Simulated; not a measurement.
# Ru3Er3Si3, PBE: a self-consistent calculation at fixed positions

Program: an electronic-structure code (development build), plane waves with its own PAW datasets. The cell is a known structure type with other elements put in, then strained and with its atoms displaced. It was generated, and needn't be a real material.

## Input

Lengths are in Å, energies in eV and positions fractional. Keys for the starting density, mixing and convergence are left out.

```yaml
crystal:
  lattice:
    - [3.512828, 6.250838, -0.033403]
    - [-3.713147, 6.366492, 0.102632]
    - [-0.07473, 0.021957, 4.024486]
  atoms:
    - { symbol: Ru, position: [0.246515, 0.753721, 0.996228] }
    - { symbol: Ru, position: [0.7465, 0.002179, 0.993439] }
    - { symbol: Ru, position: [0.998334, 0.246306, 0.006115] }
    - { symbol: Er, position: [0.572693, 0.425394, 0.493127] }
    - { symbol: Er, position: [0.424939, 0.999841, 0.507192] }
    - { symbol: Er, position: [0.990109, 0.584697, 0.515352] }
    - { symbol: Si, position: [0.007292, 0.00574, 0.508351] }
    - { symbol: Si, position: [0.320138, 0.336127, 0.99779] }
    - { symbol: Si, position: [0.657258, 0.668244, 0.006929] }
kpoints:
  mp_grid: { grid: [3, 3, 5], shift: [0.0, 0.5, 0.0] }
magnetization:
  spin_polarized: false
scf:
  occupations: { method: fermi_dirac }
  lower_state_search: "off"
hamiltonian:
  pseudopotentials: { kind: paw }
  xc: pbe
basis:
  ecutwfc: 420
```

## Result

- Free energy: -55805.4617 eV per cell, -6200.6069 eV per atom (its zero depends on the PAW datasets)
- Energy extrapolated to zero smearing: -55804.5717 eV per cell
- Valence electrons: 126
- k-points at the start of the run: 23
- Spin: not polarised

Electrons near each atom are the smooth valence density's integral over a sphere (radii in Å: Ru 1.40, Er 1.40, Si 1.40). The spheres may overlap, only waves up to 11 Å⁻¹ are summed, and the values aren't ionic charges.

| Atom | Electrons |
|---|---|
| Ru 1 | 14.90 |
| Ru 2 | 14.86 |
| Ru 3 | 14.90 |
| Er 4 | 19.99 |
| Er 5 | 20.01 |
| Er 6 | 19.99 |
| Si 7 | 3.28 |
| Si 8 | 3.29 |
| Si 9 | 3.31 |

Long-wave Fourier components of the smooth valence density, as its integral over the cell times exp(-iG·r), in electrons:

| h k l | d, Å | Re | Im |
|---|---|---|---|
| 0 1 0 | 6.353 | -0.01 | 0.85 |
| 1 1 0 | 6.306 | -0.91 | -0.26 |
| 1 0 0 | 6.182 | -1.32 | 0.75 |
| 0 0 1 | 4.022 | -13.0 | 2.06 |
| 1 2 0 | 3.684 | -26.1 | -6.78 |
| 1 -1 0 | 3.610 | -24.6 | -7.16 |
| 2 1 0 | 3.584 | -25.5 | 3.99 |
| 0 1 1 | 3.458 | 18.4 | -0.36 |
| 1 0 -1 | 3.414 | 19.8 | -1.87 |
| 1 1 1 | 3.407 | 18.9 | -2.42 |
| 1 1 -1 | 3.376 | 21.4 | 2.21 |
| 0 1 -1 | 3.342 | 21.5 | -1.46 |
| 1 0 1 | 3.331 | 20.5 | 0.47 |
| 0 2 0 | 3.176 | 21.1 | -1.34 |

This state isn't known to be the ground state.
